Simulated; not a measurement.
# Ti2N2Br2, r2SCAN0: a self-consistent calculation at fixed positions

Program: an electronic-structure code (development build), plane waves with its own PAW datasets. The cell is strained, with displaced atoms. It was generated, and needn't be a real material.

## Input

Lengths are in Å, energies in eV and positions fractional. Keys for the starting density, mixing and convergence are left out.

```yaml
crystal:
  lattice:
    - [3.899511, 0.020669, 0.007577]
    - [0.017627, 3.330611, -0.015234]
    - [0.016076, -0.0379, 8.397775]
  atoms:
    - { symbol: Ti, position: [0.005787, 0.479032, 0.083771], spin: 1.0 }
    - { symbol: Ti, position: [0.494148, 0.995371, 0.915831], spin: 1.0 }
    - { symbol: "N", position: [0.002586, 0.99945, 0.943967] }
    - { symbol: "N", position: [0.505079, 0.502949, 0.050823] }
    - { symbol: Br, position: [0.021617, 0.975539, 0.333746] }
    - { symbol: Br, position: [0.502185, 0.484437, 0.668189] }
kpoints:
  mp_grid: { grid: [3, 3, 1], shift: [0, 0, 0] }
magnetization:
  spin_polarized: true
scf:
  occupations: { method: fermi_dirac }
hamiltonian:
  pseudopotentials: { kind: paw }
  xc: r2scan0
basis:
  ecutwfc: 500
```

## Result

The hybrid ran on the mesh above. Its free energy and density were then corrected to a 5×5×2 mesh, by adding the change that an r2SCAN run showed between the two meshes.

- Free energy: -11369.1424 eV per cell, -1894.8571 eV per atom (its zero depends on the PAW datasets)
- Valence electrons: 48
- k-points at the start of the run: 5
- Spin: collinear, with every site's spin moment under 0.01 μB

Electrons near each atom are the smooth valence density's integral over a sphere (radii in Å: Ti 1.40, N 1.02, Br 1.40). The spheres may overlap, only waves up to 11 Å⁻¹ are summed, and the values aren't ionic charges.

| Atom | Electrons |
|---|---|
| Ti 1 | 11.47 |
| Ti 2 | 11.54 |
| N 3 | 5.09 |
| N 4 | 5.10 |
| Br 5 | 6.10 |
| Br 6 | 6.11 |

Long-wave Fourier components of the smooth valence density, as the integral over the cell of the density times exp(-iG·r), in electrons:

| h k l | d, Å | Re | Im |
|---|---|---|---|
| 0 0 1 | 8.398 | 21.7 | 0.22 |
| 0 0 2 | 4.199 | 10.7 | 0.30 |
| 1 0 0 | 3.899 | -0.05 | -1.07 |
| 1 0 1 | 3.542 | -0.47 | -12.0 |
| 1 0 -1 | 3.531 | 0.35 | 11.5 |
| 0 1 0 | 3.330 | 0.04 | -0.52 |
| 0 1 -1 | 3.106 | -0.13 | -5.00 |
| 0 1 1 | 3.086 | 0.09 | 3.68 |
| 1 0 2 | 2.863 | 0.39 | -3.43 |
| 1 0 -2 | 2.852 | -0.47 | 3.34 |
| 0 0 3 | 2.799 | 8.56 | 0.09 |
| 0 1 -2 | 2.621 | 1.22 | -18.8 |
| 0 1 2 | 2.598 | -1.36 | 17.9 |
| 1 1 0 | 2.546 | -2.35 | -0.99 |

This state isn't known to be the ground state. A hybrid can settle in a wrong state on a partly filled d or f shell, so these values are doubtful.
